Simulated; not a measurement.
# CuKP2S7, a composed functional: a self-consistent calculation at fixed positions

Program: an electronic-structure code (development build), plane waves with its own PAW datasets. The cell is a known structure type with other elements put in, at an estimated volume. It was generated, and needn't be a real material.

## Input

Lengths are in Å, energies in eV and positions fractional. Keys for the starting density, mixing and convergence are left out.

```yaml
crystal:
  lattice:
    - [4.27399392, 4.81119152, 0.0]
    - [4.27399392, -4.81119152, 0.0]
    - [0.87887265, 0.0, -6.26861374]
  atoms:
    - { symbol: Cu, position: [0.5, 0.5, 0.0] }
    - { symbol: K, position: [0.0962, 0.9038, 0.5] }
    - { symbol: P, position: [0.0484, 0.3548, 0.9204] }
    - { symbol: P, position: [0.6452, 0.9516, 0.0796] }
    - { symbol: S, position: [0.8191, 0.4725, 0.769] }
    - { symbol: S, position: [0.5275, 0.1809, 0.231] }
    - { symbol: S, position: [0.5124, 0.8556, 0.8219] }
    - { symbol: S, position: [0.1444, 0.4876, 0.1781] }
    - { symbol: S, position: [0.3128, 0.3676, 0.7164] }
    - { symbol: S, position: [0.6324, 0.6872, 0.2836] }
    - { symbol: S, position: [0.9772, 0.0228, 0.0] }
kpoints:
  mp_grid: { grid: [3, 3, 3], shift: [0.5, 0.5, 0.0] }
magnetization:
  spin_polarized: false
scf:
  occupations: { method: fermi_dirac }
  lower_state_search: "off"
hamiltonian:
  pseudopotentials: { kind: paw }
  xc: { exchange: r2scan, correlation: pbesol }
basis:
  ecutwfc: 500
```

## Result

- Free energy: -16069.7893 eV per cell, -1460.8899 eV per atom (its zero depends on the PAW datasets)
- Energy extrapolated to zero smearing: -16069.7023 eV per cell
- Valence electrons: 80
- k-points at the start of the run: 10
- Spin: not polarised

Electrons near each atom are the smooth valence density's integral over a sphere (radii in Å: Cu 1.40, K 1.40, P 1.39, S 1.32). The spheres may overlap, only waves up to 11 Å⁻¹ are summed, and the values aren't ionic charges.

| Atom | Electrons |
|---|---|
| Cu 1 | 18.54 |
| K 2 | 7.79 |
| P 3 | 5.60 |
| P 4 | 5.60 |
| S 5 | 5.47 |
| S 6 | 5.47 |
| S 7 | 5.46 |
| S 8 | 5.46 |
| S 9 | 5.45 |
| S 10 | 5.45 |
| S 11 | 5.53 |

Long-wave Fourier components of the smooth valence density, as its integral over the cell times exp(-iG·r), in electrons:

| h k l | d, Å | Re | Im |
|---|---|---|---|
| 0 1 0 | 6.356 | -15.2 | 0.79 |
| 1 0 0 | 6.356 | -15.2 | -0.79 |
| 0 0 1 | 6.269 | 25.2 | 0.00 |
| 1 -1 0 | 4.811 | 19.4 | 3.79 |
| 0 1 1 | 4.716 | -15.1 | -8.37 |
| 1 0 1 | 4.716 | -15.1 | 8.37 |
| 0 1 -1 | 4.247 | -18.8 | -1.74 |
| 1 0 -1 | 4.247 | -18.8 | 1.74 |
| 1 1 0 | 4.233 | 11.1 | 0.00 |
| 1 -1 1 | 3.817 | 12.1 | 12.0 |
| 1 -1 -1 | 3.817 | 12.1 | 12.0 |
| 1 1 1 | 3.758 | 14.7 | 0.00 |
| 1 1 -1 | 3.302 | 3.07 | 0.00 |
| 0 2 0 | 3.178 | 21.0 | 9.66 |

This state isn't known to be the ground state.
